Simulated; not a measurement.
# Mg2Cd4Se8, a composed functional: a self-consistent calculation at fixed positions

Program: an electronic-structure code (development build), plane waves with its own PAW datasets. The cell is a known structure type with other elements put in, at an estimated volume. It was generated, and needn't be a real material.

## Input

Lengths are in Å, energies in eV and positions fractional. Keys for the starting density, mixing and convergence are left out.

```yaml
crystal:
  lattice:
    - [0.0, 5.538439, 5.538439]
    - [5.538439, 0.0, 5.538439]
    - [5.538439, 5.538439, 0.0]
  atoms:
    - { symbol: Mg, position: [0.0, 0.0, 0.0] }
    - { symbol: Mg, position: [0.25, 0.25, 0.25] }
    - { symbol: Cd, position: [0.625, 0.625, 0.625] }
    - { symbol: Cd, position: [0.125, 0.625, 0.625] }
    - { symbol: Cd, position: [0.625, 0.625, 0.125] }
    - { symbol: Cd, position: [0.625, 0.125, 0.625] }
    - { symbol: Se, position: [0.384, 0.384, 0.384] }
    - { symbol: Se, position: [0.402, 0.866, 0.866] }
    - { symbol: Se, position: [0.384, 0.384, 0.848] }
    - { symbol: Se, position: [0.866, 0.402, 0.866] }
    - { symbol: Se, position: [0.848, 0.384, 0.384] }
    - { symbol: Se, position: [0.866, 0.866, 0.866] }
    - { symbol: Se, position: [0.384, 0.848, 0.384] }
    - { symbol: Se, position: [0.866, 0.866, 0.402] }
kpoints:
  mp_grid: { grid: [3, 3, 3], shift: [0.0, 0.0, 0.0] }
magnetization:
  spin_polarized: false
scf:
  occupations: { method: fermi_dirac }
  lower_state_search: "off"
hamiltonian:
  pseudopotentials: { kind: paw }
  xc: { exchange: r2scan, correlation: pbe }
total_charge: -2
basis:
  ecutwfc: 500
```

## Result

- Free energy: -80738.1268 eV per cell, -5767.0091 eV per atom (its zero depends on the PAW datasets)
- Energy extrapolated to zero smearing: -80737.9925 eV per cell
- Valence electrons: 230
- k-points at the start of the run: 4
- Spin: not polarised

Electrons near each atom are the smooth valence density's integral over a sphere (radii in Å: Mg 1.40, Cd 1.40, Se 1.40). The spheres may overlap, only waves up to 11 Å⁻¹ are summed, and the values aren't ionic charges.

| Atom | Electrons |
|---|---|
| Mg 1 | 9.04 |
| Mg 2 | 9.04 |
| Cd 3 | 18.84 |
| Cd 4 | 18.84 |
| Cd 5 | 18.84 |
| Cd 6 | 18.84 |
| Se 7 | 15.22 |
| Se 8 | 15.22 |
| Se 9 | 15.22 |
| Se 10 | 15.22 |
| Se 11 | 15.22 |
| Se 12 | 15.22 |
| Se 13 | 15.22 |
| Se 14 | 15.22 |

Long-wave Fourier components of the smooth valence density, as its integral over the cell times exp(-iG·r), in electrons:

| h k l | d, Å | Re | Im |
|---|---|---|---|
| 1 1 1 | 6.395 | -23.5 | -23.5 |
| 0 0 1 | 6.395 | -23.5 | 23.5 |
| 0 1 0 | 6.395 | -23.5 | 23.5 |
| 1 0 0 | 6.395 | -23.5 | 23.5 |
| 0 1 -1 | 3.916 | 16.8 | 0.00 |
| 1 0 -1 | 3.916 | 16.8 | 0.00 |
| 1 1 2 | 3.916 | 16.8 | 0.00 |
| 1 2 1 | 3.916 | 16.8 | 0.00 |
| 1 -1 0 | 3.916 | 16.8 | 0.00 |
| 2 1 1 | 3.916 | 16.8 | 0.00 |
| 2 2 1 | 3.340 | 25.8 | -25.8 |
| 0 1 2 | 3.340 | 25.8 | 25.8 |
| 0 2 1 | 3.340 | 25.8 | 25.8 |
| 1 0 2 | 3.340 | 25.8 | 25.8 |

This state isn't known to be the ground state.
